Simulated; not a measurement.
# As5PPtRb2, a composed functional: a self-consistent calculation at fixed positions

Program: an electronic-structure code (development build), plane waves with its own PAW datasets. The cell is a crystal's, with a point defect. It was generated, and needn't be a real material.

## Input

Lengths are in Å, energies in eV and positions fractional. Keys for the starting density, mixing and convergence are left out.

```yaml
crystal:
  lattice:
    - [6.615509, 0.002105, 0.013694]
    - [-3.305931, 5.73849, -0.012624]
    - [0.011031, -0.005374, 5.311129]
  atoms:
    - { symbol: As, position: [0.16466, 0.851335, 0.25409] }
    - { symbol: P, position: [0.152934, 0.282121, 0.246339] }
    - { symbol: As, position: [0.691056, 0.833406, 0.230843] }
    - { symbol: As, position: [0.820243, 0.213435, 0.737334] }
    - { symbol: As, position: [0.275256, 0.175346, 0.741873] }
    - { symbol: As, position: [0.860717, 0.722038, 0.732993] }
    - { symbol: Pt, position: [0.009102, 0.956775, 0.019269] }
    - { symbol: Rb, position: [0.309842, 0.655536, 0.718068] }
    - { symbol: Rb, position: [0.644645, 0.344035, 0.245423] }
kpoints:
  mp_grid: { grid: [3, 3, 4], shift: [0.0, 0.0, 0.0] }
magnetization:
  spin_polarized: false
scf:
  occupations: { method: tetrahedron }
  lower_state_search: "off"
hamiltonian:
  pseudopotentials: { kind: paw }
  xc:
    exchange: { pbe: { weight: 1.0, kappa: 0.993, mu: 0.2369 } }
    correlation: pbe
basis:
  ecutwfc: 420
```

## Result

- Free energy: -44203.1406 eV per cell, -4911.4601 eV per atom (its zero depends on the PAW datasets)
- Valence electrons: 116
- k-points at the start of the run: 19
- Spin: not polarised

Electrons near each atom are the smooth valence density's integral over a sphere (radii in Å: As 1.40, P 1.39, Pt 1.40, Rb 1.40). The spheres may overlap, only waves up to 11 Å⁻¹ are summed, and the values aren't ionic charges.

| Atom | Electrons |
|---|---|
| As 1 | 14.91 |
| P 2 | 4.49 |
| As 3 | 14.26 |
| As 4 | 13.70 |
| As 5 | 14.23 |
| As 6 | 14.61 |
| Pt 7 | 18.75 |
| Rb 8 | 7.57 |
| Rb 9 | 7.57 |

Long-wave Fourier components of the smooth valence density, as its integral over the cell times exp(-iG·r), in electrons:

| h k l | d, Å | Re | Im |
|---|---|---|---|
| 0 1 0 | 5.739 | 27.3 | 10.8 |
| 1 0 0 | 5.733 | 24.6 | 5.04 |
| 1 -1 0 | 5.730 | 23.0 | -14.6 |
| 0 0 1 | 5.311 | 11.9 | 7.35 |
| 1 -1 1 | 3.904 | 11.9 | -2.77 |
| 0 1 -1 | 3.902 | -5.02 | 11.3 |
| 1 0 1 | 3.901 | 11.5 | 7.68 |
| 0 1 1 | 3.894 | 31.5 | -4.21 |
| 1 0 -1 | 3.891 | 11.6 | -6.29 |
| 1 -1 -1 | 3.886 | 14.7 | -3.44 |
| 1 1 0 | 3.313 | 9.68 | 3.41 |
| 1 -2 0 | 3.311 | 8.93 | -15.4 |
| 2 -1 0 | 3.308 | -5.31 | -12.6 |
| 0 2 0 | 2.870 | -26.7 | 8.32 |

This state isn't known to be the ground state.
